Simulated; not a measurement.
# Cl2B2N2H10, r2SCAN: a self-consistent calculation at fixed positions

Program: an electronic-structure code (development build), plane waves with its own PAW datasets. The cell is strained, with displaced atoms. It was generated, and needn't be a real material.

## Input

Lengths are in Å, energies in eV and positions fractional. Keys for the starting density, mixing and convergence are left out.

```yaml
crystal:
  lattice:
    - [3.378461, 2.980993, -0.011311]
    - [3.370919, -2.972458, -0.00314]
    - [0.017877, 0.011438, -8.36562]
  atoms:
    - { symbol: Cl, position: [0.668606, 0.327814, 0.152081] }
    - { symbol: Cl, position: [0.323846, 0.667715, 0.66347] }
    - { symbol: B, position: [0.861516, 0.153002, 0.972173] }
    - { symbol: B, position: [0.134193, 0.85134, 0.483438] }
    - { symbol: "N", position: [0.111512, 0.899013, 0.044829] }
    - { symbol: "N", position: [0.900473, 0.113975, 0.544683] }
    - { symbol: H, position: [0.965449, 0.316873, 0.922847] }
    - { symbol: H, position: [0.035478, 0.686641, 0.414562] }
    - { symbol: H, position: [0.69736, 0.005553, 0.899607] }
    - { symbol: H, position: [0.318309, 0.981083, 0.409344] }
    - { symbol: H, position: [0.219641, 0.787929, 0.95209] }
    - { symbol: H, position: [0.786356, 0.214615, 0.467442] }
    - { symbol: H, position: [0.997126, 0.737031, 0.127673] }
    - { symbol: H, position: [0.008789, 0.242738, 0.629518] }
    - { symbol: H, position: [0.252664, 0.973043, 0.123164] }
    - { symbol: H, position: [0.732449, 0.021467, 0.609517] }
kpoints:
  mp_grid: { grid: [4, 4, 2], shift: [0.5, 0.0, 0.0] }
magnetization:
  spin_polarized: false
scf:
  occupations: { method: fermi_dirac, width: 0.0138 }
hamiltonian:
  pseudopotentials: { kind: paw }
  xc: r2scan
basis:
  ecutwfc: 500
```

## Result

- Free energy: -3415.6832 eV per cell, -213.4802 eV per atom (its zero depends on the PAW datasets)
- Energy extrapolated to zero smearing: -3415.6832 eV per cell
- Valence electrons: 40
- k-points at the start of the run: 16
- Spin: not polarised

Electrons near each atom are the smooth valence density's integral over a sphere (radii in Å: Cl 1.28, B 1.15, N 1.02, H 0.66). The spheres may overlap, only waves up to 11 Å⁻¹ are summed, and the values aren't ionic charges.

| Atom | Electrons |
|---|---|
| Cl 1 | 6.35 |
| Cl 2 | 6.34 |
| B 3 | 3.81 |
| B 4 | 3.79 |
| N 5 | 5.49 |
| N 6 | 5.66 |
| H 7 | 0.98 |
| H 8 | 0.91 |
| H 9 | 0.79 |
| H 10 | 0.79 |
| H 11 | 0.96 |
| H 12 | 1.18 |
| H 13 | 0.71 |
| H 14 | 0.84 |
| H 15 | 0.98 |
| H 16 | 0.89 |

Long-wave Fourier components of the smooth valence density, as its integral over the cell times exp(-iG·r), in electrons:

| h k l | d, Å | Re | Im |
|---|---|---|---|
| 0 0 1 | 8.366 | 0.31 | 0.45 |
| 1 0 0 | 4.470 | 7.18 | -0.32 |
| 0 1 0 | 4.459 | 6.74 | -0.27 |
| 0 0 2 | 4.183 | 9.57 | -11.3 |
| 1 0 1 | 3.951 | 3.19 | 2.21 |
| 0 1 1 | 3.936 | -3.50 | -1.97 |
| 1 0 -1 | 3.935 | -3.86 | 1.82 |
| 0 1 -1 | 3.934 | 3.36 | -1.79 |
| 1 1 0 | 3.375 | 19.1 | -0.31 |
| 1 1 1 | 3.134 | 0.11 | -0.17 |
| 1 1 -1 | 3.125 | 0.28 | -0.68 |
| 1 0 2 | 3.062 | 8.29 | 0.96 |
| 0 1 2 | 3.052 | 7.70 | 0.13 |
| 0 1 -2 | 3.050 | 8.38 | -1.39 |

This state isn't known to be the ground state.
